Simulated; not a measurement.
# BErV3, r2SCANh: a self-consistent calculation at fixed positions

Program: an electronic-structure code (development build), plane waves with its own PAW datasets. The cell is a known structure type with other elements put in, at an estimated volume. It was generated, and needn't be a real material.

## Input

Lengths are in Å, energies in eV and positions fractional. Keys for the starting density, mixing and convergence are left out.

```yaml
crystal:
  lattice:
    - [4.22269987, 0.0, 0.0]
    - [0.0, 4.22269987, 0.0]
    - [0.0, 0.0, 4.22269987]
  atoms:
    - { symbol: B, position: [0.5, 0.5, 0.5] }
    - { symbol: Er, position: [0.0, 0.0, 0.0], spin: 3.0 }
    - { symbol: V, position: [0.0, 0.5, 0.5], spin: 2.0 }
    - { symbol: V, position: [0.5, 0.0, 0.5], spin: 2.0 }
    - { symbol: V, position: [0.5, 0.5, 0.0], spin: 2.0 }
kpoints:
  mp_grid: { grid: [3, 3, 3], shift: [0, 0, 0] }
magnetization:
  spin_polarized: true
scf:
  occupations: { method: fermi_dirac }
hamiltonian:
  pseudopotentials: { kind: paw }
  xc: r2scanh
basis:
  ecutwfc: 500
```

## Result

The hybrid ran on the mesh above. Its free energy and density were then corrected to a 4×4×4 mesh, by adding the change that an r2SCAN run showed between the two meshes.

- Free energy: -21002.8224 eV per cell, -4200.5645 eV per atom (its zero depends on the PAW datasets)
- Valence electrons: 64
- Spin: collinear
- Total spin moment of the cell: about 4.5 μB

Electrons near each atom are the smooth valence density's integral over a sphere (radii in Å: B 1.15, Er 1.40, V 1.40). The spheres may overlap, only waves up to 11 Å⁻¹ are summed, and the values aren't ionic charges. The spin moments are the program's own, from other spheres that don't overlap.

| Atom | Electrons | Spin moment, μB |
|---|---|---|
| B 1 | 3.29 | -0.01 |
| Er 2 | 20.01 | 3.07 |
| V 3 | 12.37 | -1.78 |
| V 4 | 12.33 | 1.41 |
| V 5 | 12.33 | 1.41 |

Long-wave Fourier components of the smooth valence density, as its integral over the cell times exp(-iG·r), in electrons:

| h k l | d, Å | Re | Im |
|---|---|---|---|
| 0 0 1 | 4.223 | 4.97 | 0.00 |
| 0 1 0 | 4.223 | 4.97 | 0.00 |
| 1 0 0 | 4.223 | 4.99 | 0.00 |
| 0 1 1 | 2.986 | 7.51 | 0.00 |
| 0 1 -1 | 2.986 | 7.50 | 0.00 |
| 1 0 1 | 2.986 | 7.43 | 0.00 |
| 1 0 -1 | 2.986 | 7.43 | 0.00 |
| 1 1 0 | 2.986 | 7.43 | 0.00 |
| 1 -1 0 | 2.986 | 7.43 | 0.00 |
| 1 1 1 | 2.438 | 32.2 | 0.00 |
| 1 1 -1 | 2.438 | 32.2 | 0.00 |
| 1 -1 1 | 2.438 | 32.2 | 0.00 |
| 1 -1 -1 | 2.438 | 32.2 | 0.00 |
| 0 0 2 | 2.111 | 29.5 | 0.00 |

This state isn't known to be the ground state. A hybrid can settle in a wrong state on a partly filled d or f shell, so these values are doubtful.
